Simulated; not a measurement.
# CaTiO3, LDA with spin-orbit coupling: a self-consistent calculation at fixed positions

Program: an electronic-structure code (development build), plane waves with its own PAW datasets. The cell is strained, with displaced atoms. It was generated, and needn't be a real material.

## Input

Lengths are in Å, energies in eV and positions fractional. Keys for the starting density, mixing and convergence are left out.

```yaml
crystal:
  lattice:
    - [3.88889, 0.0048, 0.000234]
    - [0.0048, 3.907971, 0.007208]
    - [0.000234, 0.007208, 3.909015]
  atoms:
    - { symbol: Ca, position: [0.979306, 0.025701, 0.008831] }
    - { symbol: Ti, position: [0.517501, 0.485134, 0.532371], spin: 1, spin_axis: [6.0e-05, 0.00184, 1.0] }
    - { symbol: O, position: [0.012735, 0.501775, 0.509875] }
    - { symbol: O, position: [0.484189, 0.996, 0.493205] }
    - { symbol: O, position: [0.493091, 0.501914, 0.979253] }
kpoints:
  mp_grid: { grid: [5, 5, 5], shift: [0.0, 0.0, 0.5] }
magnetization:
  noncollinear: true
  spin_orbit: true
scf:
  occupations: { method: fermi_dirac, width: 0.1491 }
hamiltonian:
  pseudopotentials: { kind: paw_fr }
  xc: lda
basis:
  ecutwfc: 420
```

## Result

- Free energy: -5896.9885 eV per cell, -1179.3977 eV per atom (its zero depends on the PAW datasets)
- Energy extrapolated to zero smearing: -5896.9883 eV per cell
- Valence electrons: 40
- k-points at the start of the run: 125
- Spin: spinor wavefunctions, with every site's spin moment under 0.01 μB

Electrons near each atom are the smooth valence density's integral over a sphere (radii in Å: Ca 1.40, Ti 1.40, O 0.95). The spheres may overlap, only waves up to 11 Å⁻¹ are summed, and the values aren't ionic charges.

| Atom | Electrons |
|---|---|
| Ca 1 | 8.34 |
| Ti 2 | 12.36 |
| O 3 | 5.69 |
| O 4 | 5.68 |
| O 5 | 5.73 |

Long-wave Fourier components of the smooth valence density, as the integral over the cell of the density times exp(-iG·r), in electrons:

| h k l | d, Å | Re | Im |
|---|---|---|---|
| 0 0 1 | 3.909 | -6.84 | 2.14 |
| 0 1 0 | 3.908 | -6.98 | -1.65 |
| 1 0 0 | 3.889 | -6.91 | 0.68 |
| 0 1 1 | 2.769 | 7.53 | -3.00 |
| 1 1 0 | 2.760 | 7.68 | -0.29 |
| 0 1 -1 | 2.759 | 7.35 | 2.34 |
| 1 0 1 | 2.757 | 7.35 | -1.25 |
| 1 0 -1 | 2.757 | 7.52 | 2.29 |
| 1 -1 0 | 2.753 | 7.27 | 0.34 |
| 1 1 1 | 2.257 | 9.21 | 1.48 |
| 1 -1 -1 | 2.254 | 8.94 | 1.23 |
| 1 1 -1 | 2.252 | 9.26 | -1.12 |
| 1 -1 1 | 2.248 | 9.40 | 3.79 |
| 0 0 2 | 1.954 | 16.2 | -1.53 |

This state isn't known to be the ground state.
